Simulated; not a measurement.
# CdCrF6, PBE +U: a self-consistent calculation at fixed positions

Program: an electronic-structure code (development build), plane waves with its own PAW datasets. The cell is strained, with displaced atoms. It was generated, and needn't be a real material.

## Input

Lengths are in Å, energies in eV and positions fractional. Keys for the starting density, mixing and convergence are left out.

```yaml
crystal:
  lattice:
    - [2.510574, 4.348378, -0.002004]
    - [-2.513018, 4.349789, -0.00478]
    - [0.003348, -2.902964, 4.582794]
  atoms:
    - { symbol: Cd, position: [0.466178, 0.507426, 0.512821] }
    - { symbol: Cr, position: [0.041206, 0.023456, 0.010224] }
    - { symbol: F, position: [0.188451, 0.596041, 0.728708] }
    - { symbol: F, position: [0.898733, 0.242671, 0.762706] }
    - { symbol: F, position: [0.656426, 0.910293, 0.759998] }
    - { symbol: F, position: [0.76623, 0.387575, 0.217548] }
    - { symbol: F, position: [0.03586, 0.769619, 0.202154] }
    - { symbol: F, position: [0.383476, 0.064628, 0.206317] }
kpoints:
  mp_grid: { grid: [4, 4, 4], shift: [0.0, 0.5, 0.5] }
magnetization:
  spin_polarized: true
scf:
  occupations: { method: fermi_dirac, width: 0.0169 }
hamiltonian:
  pseudopotentials: { kind: paw }
  xc: pbe
  hubbard:
    projectors: all-electron-ortho-atomic
    sites: [{ species: Cr, l: d, u_eff: 2.84 }]
basis:
  ecutwfc: 420
```

## Result

- Free energy: -16480.5050 eV per cell, -2060.0631 eV per atom (its zero depends on the PAW datasets)
- Energy extrapolated to zero smearing: -16480.5050 eV per cell
- Valence electrons: 76
- k-points at the start of the run: 32
- Spin: collinear
- Total spin moment of the cell: about 2.0 μB

Electrons near each atom are the smooth valence density's integral over a sphere (radii in Å: Cd 1.40, Cr 1.40, F 0.96). The spheres may overlap, only waves up to 11 Å⁻¹ are summed, and the values aren't ionic charges. The spin moments are the program's own, from other spheres that don't overlap.

| Atom | Electrons | Spin moment, μB |
|---|---|---|
| Cd 1 | 18.82 | -0.01 |
| Cr 2 | 15.21 | 1.47 |
| F 3 | 6.74 | 0.00 |
| F 4 | 6.75 | 0.00 |
| F 5 | 6.70 | -0.02 |
| F 6 | 6.69 | 0.01 |
| F 7 | 6.67 | -0.02 |
| F 8 | 6.84 | 0.01 |

Eigenvalues of the Hubbard occupation matrices (spin up; spin down):

- Cr 2 3d: 0.30 0.34 0.36 0.97 0.97; 0.13 0.16 0.20 0.27 0.30

Long-wave Fourier components of the smooth valence density, as its integral over the cell times exp(-iG·r), in electrons:

| h k l | d, Å | Re | Im |
|---|---|---|---|
| 0 0 1 | 4.580 | -0.28 | 1.26 |
| 1 1 -1 | 4.148 | -0.60 | -7.89 |
| 1 0 0 | 4.147 | 0.93 | -2.24 |
| 0 1 0 | 4.146 | -3.09 | -0.42 |
| 0 1 -1 | 3.679 | 27.8 | 0.27 |
| 1 0 -1 | 3.675 | 27.0 | 1.75 |
| 1 1 0 | 3.672 | 23.5 | 0.99 |
| 1 1 -2 | 2.698 | 18.5 | -0.02 |
| 1 0 1 | 2.696 | 18.9 | 1.36 |
| 0 1 1 | 2.694 | 21.3 | -4.64 |
| 1 -1 0 | 2.512 | 6.47 | 1.11 |
| 1 2 -1 | 2.512 | 4.07 | -1.75 |
| 2 1 -1 | 2.510 | 3.80 | 1.72 |
| 0 1 -2 | 2.325 | -6.27 | -1.65 |

This state isn't known to be the ground state.
